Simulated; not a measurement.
# Cu8, PBE: a self-consistent calculation at fixed positions

Program: an electronic-structure code (development build), plane waves with its own PAW datasets. The cell is strained, with displaced atoms. It was generated, and needn't be a real material.

## Input

Lengths are in Å, energies in eV and positions fractional. Keys for the starting density, mixing and convergence are left out.

```yaml
crystal:
  lattice:
    - [-3.647136, 1.776736, 1.764841]
    - [1.855465, -1.985996, 3.802736]
    - [3.645197, 3.668482, -0.118888]
  atoms:
    - { symbol: Cu, position: [0.989574, 0.985358, 0.993198] }
    - { symbol: Cu, position: [0.993835, 0.98312, 0.503488] }
    - { symbol: Cu, position: [0.020441, 0.510976, 0.759133] }
    - { symbol: Cu, position: [0.029669, 0.491131, 0.246736] }
    - { symbol: Cu, position: [0.518127, 0.764511, 0.141396] }
    - { symbol: Cu, position: [0.488535, 0.757456, 0.627336] }
    - { symbol: Cu, position: [0.517155, 0.254594, 0.392683] }
    - { symbol: Cu, position: [0.513276, 0.248774, 0.893951] }
kpoints:
  mp_grid: { grid: [4, 4, 4], shift: [0.0, 0.5, 0.5] }
magnetization:
  spin_polarized: false
scf:
  occupations: { method: fermi_dirac }
  lower_state_search: "off"
hamiltonian:
  pseudopotentials: { kind: paw }
  xc: pbe
basis:
  ecutwfc: 420
```

## Result

- Free energy: -53001.1214 eV per cell, -6625.1402 eV per atom (its zero depends on the PAW datasets)
- Energy extrapolated to zero smearing: -53001.0828 eV per cell
- Valence electrons: 152
- k-points at the start of the run: 32
- Spin: not polarised

Electrons near each atom are the smooth valence density's integral over a sphere (radii in Å: Cu 1.40). The spheres may overlap, only waves up to 11 Å⁻¹ are summed, and the values aren't ionic charges.

| Atom | Electrons |
|---|---|
| Cu 1 | 18.72 |
| Cu 2 | 18.75 |
| Cu 3 | 18.72 |
| Cu 4 | 18.73 |
| Cu 5 | 18.76 |
| Cu 6 | 18.77 |
| Cu 7 | 18.70 |
| Cu 8 | 18.69 |

Long-wave Fourier components of the smooth valence density, as its integral over the cell times exp(-iG·r), in electrons:

| h k l | d, Å | Re | Im |
|---|---|---|---|
| 0 0 1 | 4.902 | 0.28 | -0.03 |
| 0 1 0 | 4.581 | 1.86 | 3.46 |
| 1 0 0 | 4.132 | -0.17 | 0.38 |
| 1 0 -1 | 3.811 | 0.68 | -0.22 |
| 0 1 -1 | 3.526 | 0.89 | -2.13 |
| 1 -1 0 | 3.418 | -3.66 | 3.17 |
| 0 1 1 | 3.192 | -1.56 | -0.48 |
| 1 -1 -1 | 3.090 | -3.38 | 0.81 |
| 1 1 0 | 2.808 | 0.54 | 9.02 |
| 1 1 -1 | 2.792 | -2.20 | -1.39 |
| 1 0 1 | 2.757 | 3.23 | 3.53 |
| 1 -1 1 | 2.584 | 3.39 | -1.18 |
| 1 0 -2 | 2.482 | -0.69 | 3.86 |
| 0 0 2 | 2.451 | 2.95 | 1.11 |

This state isn't known to be the ground state.
